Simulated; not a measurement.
# Zn2Sr, r2SCAN: a self-consistent calculation at fixed positions

Program: an electronic-structure code (development build), plane waves with its own PAW datasets. The cell is a known structure type with other elements put in, at an estimated volume. It was generated, and needn't be a real material.

## Input

Lengths are in Å, energies in eV and positions fractional. Keys for the starting density, mixing and convergence are left out.

```yaml
crystal:
  lattice:
    - [4.471005, 0.0, 0.0]
    - [-2.235503, 3.872005, 0.0]
    - [0.0, 0.0, 3.509499]
  atoms:
    - { symbol: Zn, position: [0.3333, 0.6667, 0.5] }
    - { symbol: Zn, position: [0.6666, 0.3333, 0.5] }
    - { symbol: Sr, position: [0.0, 0.0, 0.0] }
kpoints:
  mp_grid: { grid: [5, 5, 5], shift: [0.0, 0.0, 0.0] }
magnetization:
  spin_polarized: false
scf:
  occupations: { method: gaussian, width: 0.0584 }
  lower_state_search: "off"
hamiltonian:
  pseudopotentials: { kind: paw }
  xc: r2scan
basis:
  ecutwfc: 500
```

## Result

- Free energy: -10206.7676 eV per cell, -3402.2559 eV per atom (its zero depends on the PAW datasets)
- Energy extrapolated to zero smearing: -10206.7648 eV per cell
- Valence electrons: 34
- k-points at the start of the run: 27
- Spin: not polarised

Electrons near each atom are the smooth valence density's integral over a sphere (radii in Å: Zn 1.40, Sr 1.40). The spheres may overlap, only waves up to 11 Å⁻¹ are summed, and the values aren't ionic charges.

| Atom | Electrons |
|---|---|
| Zn 1 | 11.37 |
| Zn 2 | 11.37 |
| Sr 3 | 8.21 |

Long-wave Fourier components of the smooth valence density, as the integral over the cell of the density times exp(-iG·r), in electrons:

| h k l | d, Å | Re | Im |
|---|---|---|---|
| 0 1 0 | 3.872 | -3.58 | 0.00 |
| 1 0 0 | 3.872 | -3.59 | 0.00 |
| 1 -1 0 | 3.872 | -3.59 | 0.00 |
| 0 0 1 | 3.510 | -12.9 | 0.00 |
| 0 1 1 | 2.600 | 11.6 | 0.00 |
| 0 1 -1 | 2.600 | 11.6 | 0.00 |
| 1 0 1 | 2.600 | 11.6 | 0.00 |
| 1 0 -1 | 2.600 | 11.6 | 0.00 |
| 1 -1 1 | 2.600 | 11.6 | 0.00 |
| 1 -1 -1 | 2.600 | 11.6 | 0.00 |
| 1 1 0 | 2.236 | 16.7 | 0.00 |
| 1 -2 0 | 2.236 | 16.7 | 0.00 |
| 2 -1 0 | 2.236 | 16.7 | 0.01 |
| 0 2 0 | 1.936 | -3.98 | 0.00 |

This state isn't known to be the ground state.
